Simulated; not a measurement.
# F6CdH, r2SCAN: a self-consistent calculation at fixed positions

Program: an electronic-structure code (development build), plane waves with its own PAW datasets. The cell is a known structure type with other elements put in, at an estimated volume. It was generated, and needn't be a real material.

## Input

Lengths are in Å, energies in eV and positions fractional. Keys for the starting density, mixing and convergence are left out.

```yaml
crystal:
  lattice:
    - [5.279957, 0.0, 0.0]
    - [-2.639979, 4.572581, 0.0]
    - [-2.639979, 1.524194, 4.659365]
  atoms:
    - { symbol: F, position: [0.385, 0.96, 0.21] }
    - { symbol: F, position: [0.04, 0.215, 0.21] }
    - { symbol: F, position: [0.785, 0.615, 0.21] }
    - { symbol: F, position: [0.615, 0.04, 0.79] }
    - { symbol: F, position: [0.96, 0.785, 0.79] }
    - { symbol: F, position: [0.215, 0.385, 0.79] }
    - { symbol: Cd, position: [0.0, 0.0, 0.0] }
    - { symbol: H, position: [0.5, 0.5, 0.5] }
kpoints:
  mp_grid: { grid: [4, 4, 4], shift: [0.0, 0.0, 0.0] }
magnetization:
  spin_polarized: false
scf:
  occupations: { method: fermi_dirac }
  lower_state_search: "off"
hamiltonian:
  pseudopotentials: { kind: paw }
  xc: r2scan
total_charge: 1
basis:
  ecutwfc: 500
```

## Result

- Free energy: -13126.6873 eV per cell, -1640.8359 eV per atom (its zero depends on the PAW datasets)
- Energy extrapolated to zero smearing: -13126.6784 eV per cell
- Valence electrons: 62
- k-points at the start of the run: 14
- Spin: not polarised

Electrons near each atom are the smooth valence density's integral over a sphere (radii in Å: F 0.96, Cd 1.40, H 0.66). The spheres may overlap, only waves up to 11 Å⁻¹ are summed, and the values aren't ionic charges.

| Atom | Electrons |
|---|---|
| F 1 | 6.57 |
| F 2 | 6.57 |
| F 3 | 6.57 |
| F 4 | 6.57 |
| F 5 | 6.57 |
| F 6 | 6.57 |
| Cd 7 | 20.18 |
| H 8 | 0.11 |

Long-wave Fourier components of the smooth valence density, as its integral over the cell times exp(-iG·r), in electrons:

| h k l | d, Å | Re | Im |
|---|---|---|---|
| 0 0 1 | 4.659 | 25.2 | 0.00 |
| 0 1 0 | 4.346 | 20.8 | 0.00 |
| 1 0 0 | 4.346 | 20.8 | 0.00 |
| 1 -1 -1 | 4.346 | 20.8 | 0.00 |
| 0 1 1 | 3.826 | 15.7 | 0.00 |
| 1 0 -1 | 3.826 | 15.7 | 0.00 |
| 1 -1 0 | 3.826 | 15.7 | 0.00 |
| 0 1 -1 | 2.776 | 14.2 | 0.00 |
| 1 0 1 | 2.776 | 14.2 | 0.00 |
| 1 -1 -2 | 2.776 | 14.2 | 0.00 |
| 1 1 0 | 2.640 | -1.85 | 0.00 |
| 2 -1 -1 | 2.640 | -1.85 | 0.00 |
| 1 -2 -1 | 2.640 | -1.85 | 0.00 |
| 0 1 2 | 2.385 | 6.98 | 0.00 |

This state isn't known to be the ground state.
